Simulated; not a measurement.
# Ni2LaSn2, a composed functional: a self-consistent calculation at fixed positions

Program: an electronic-structure code (development build), plane waves with its own PAW datasets. The cell is a known structure type with other elements put in, at an estimated volume. It was generated, and needn't be a real material.

## Input

Lengths are in Å, energies in eV and positions fractional. Keys for the starting density, mixing and convergence are left out.

```yaml
crystal:
  lattice:
    - [0.0, 4.41701557, 0.0]
    - [4.41701557, 0.0, 0.0]
    - [2.20850779, 2.20850779, -5.22010876]
  atoms:
    - { symbol: Ni, position: [0.75, 0.25, 0.5], spin: 2.0 }
    - { symbol: Ni, position: [0.25, 0.75, 0.5], spin: 2.0 }
    - { symbol: La, position: [0.0, 0.0, 0.0], spin: 0.0 }
    - { symbol: Sn, position: [0.375, 0.375, 0.25], spin: 0.0 }
    - { symbol: Sn, position: [0.625, 0.625, 0.75], spin: 0.0 }
kpoints:
  mp_grid: { grid: [5, 5, 4], shift: [0, 0, 0] }
magnetization:
  spin_polarized: true
scf:
  occupations: { method: gaussian, width: 0.1701 }
hamiltonian:
  pseudopotentials: { kind: paw }
  xc:
    exchange: pbe
    correlation: pbe
    exx: { coeff: 0.165, omega: 0.323 }
basis:
  ecutwfc: 420
```

## Result

- Free energy: -29986.0140 eV per cell, -5997.2028 eV per atom (its zero depends on the PAW datasets)
- Energy extrapolated to zero smearing: -29985.9945 eV per cell
- Valence electrons: 75
- k-points at the start of the run: 33
- Spin: collinear, with every site's spin moment under 0.01 μB

Electrons near each atom are the smooth valence density's integral over a sphere (radii in Å: Ni 1.38, La 1.40, Sn 1.40). The spheres may overlap, only waves up to 11 Å⁻¹ are summed, and the values aren't ionic charges.

| Atom | Electrons |
|---|---|
| Ni 1 | 17.68 |
| Ni 2 | 17.68 |
| La 3 | 8.12 |
| Sn 4 | 12.55 |
| Sn 5 | 12.55 |

Long-wave Fourier components of the smooth valence density, as its integral over the cell times exp(-iG·r), in electrons:

| h k l | d, Å | Re | Im |
|---|---|---|---|
| 0 0 1 | 5.220 | -25.1 | 0.00 |
| 0 1 0 | 4.068 | -8.34 | 0.00 |
| 0 1 1 | 4.068 | -8.34 | 0.00 |
| 1 0 0 | 4.068 | -8.34 | 0.00 |
| 1 0 1 | 4.068 | -8.34 | 0.00 |
| 1 -1 0 | 3.123 | -6.86 | 0.00 |
| 1 1 1 | 3.123 | -6.86 | 0.00 |
| 0 1 2 | 2.734 | 13.9 | 0.00 |
| 0 1 -1 | 2.734 | 13.9 | 0.00 |
| 1 0 2 | 2.734 | 13.9 | 0.00 |
| 1 0 -1 | 2.734 | 13.9 | 0.00 |
| 1 1 2 | 2.680 | 28.9 | 0.00 |
| 1 -1 1 | 2.680 | 28.9 | 0.00 |
| 1 -1 -1 | 2.680 | 28.9 | 0.00 |

This state isn't known to be the ground state.
